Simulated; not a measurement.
# ZrLi4Ag2Cs2, PBE with spin-orbit coupling: a self-consistent calculation at fixed positions

Program: an electronic-structure code (development build), plane waves with its own PAW datasets. The cell is a known structure type with other elements put in, at an estimated volume. It was generated, and needn't be a real material.

## Input

Lengths are in Å, energies in eV and positions fractional. Keys for the starting density, mixing and convergence are left out.

```yaml
crystal:
  lattice:
    - [5.710717, 0.0, 0.0]
    - [2.855358, -6.653143, 0.0]
    - [0.0, 0.0, -5.719491]
  atoms:
    - { symbol: Zr, position: [0.0, 0.0, 0.0] }
    - { symbol: Li, position: [0.13618, 0.21242, 0.24098] }
    - { symbol: Li, position: [0.86382, 0.78758, 0.24098] }
    - { symbol: Li, position: [0.3486, 0.78758, 0.75902] }
    - { symbol: Li, position: [0.6514, 0.21242, 0.75902] }
    - { symbol: Ag, position: [0.0, 0.0, 0.5] }
    - { symbol: Ag, position: [0.5, 0.0, 0.0] }
    - { symbol: Cs, position: [0.5, 0.5, 0.2603] }
    - { symbol: Cs, position: [0.0, 0.5, 0.7397] }
kpoints:
  mp_grid: { grid: [4, 3, 3], shift: [0.5, 0.0, 0.5] }
magnetization:
  noncollinear: true
  spin_orbit: true
scf:
  occupations: { method: fermi_dirac }
hamiltonian:
  pseudopotentials: { kind: paw_fr }
  xc: pbe
basis:
  ecutwfc: 420
```

## Result

- Free energy: -31533.2776 eV per cell, -3503.6975 eV per atom (its zero depends on the PAW datasets)
- Energy extrapolated to zero smearing: -31533.1534 eV per cell
- Valence electrons: 80
- k-points at the start of the run: 12
- Spin: spinor wavefunctions, with every site's spin moment under 0.01 μB

Electrons near each atom are the smooth valence density's integral over a sphere (radii in Å: Zr 1.40, Li 1.40, Ag 1.40, Cs 1.40). The spheres may overlap, only waves up to 11 Å⁻¹ are summed, and the values aren't ionic charges.

| Atom | Electrons |
|---|---|
| Zr 1 | 10.23 |
| Li 2 | 2.97 |
| Li 3 | 2.97 |
| Li 4 | 2.97 |
| Li 5 | 2.97 |
| Ag 6 | 18.19 |
| Ag 7 | 18.20 |
| Cs 8 | 6.71 |
| Cs 9 | 6.71 |

Long-wave Fourier components of the smooth valence density, as its integral over the cell times exp(-iG·r), in electrons:

| h k l | d, Å | Re | Im |
|---|---|---|---|
| 0 1 0 | 6.653 | 33.7 | 0.00 |
| 0 0 1 | 5.720 | 9.53 | 0.00 |
| 1 0 0 | 5.248 | 9.70 | 0.00 |
| 1 1 0 | 5.248 | 9.70 | 0.00 |
| 0 1 1 | 4.337 | 8.99 | 0.00 |
| 0 1 -1 | 4.337 | 8.99 | 0.00 |
| 1 0 1 | 3.867 | -21.8 | 3.79 |
| 1 0 -1 | 3.867 | -21.8 | -3.79 |
| 1 1 1 | 3.867 | -21.8 | -3.79 |
| 1 1 -1 | 3.867 | -21.8 | 3.79 |
| 1 2 0 | 3.503 | 6.56 | 0.00 |
| 1 -1 0 | 3.503 | 6.56 | 0.00 |
| 0 2 0 | 3.327 | 33.9 | 0.00 |
| 1 2 1 | 2.987 | -19.1 | 12.4 |

A later search on this cell and these settings reached a state 1.1 meV per atom lower, so the state above isn't the ground state.
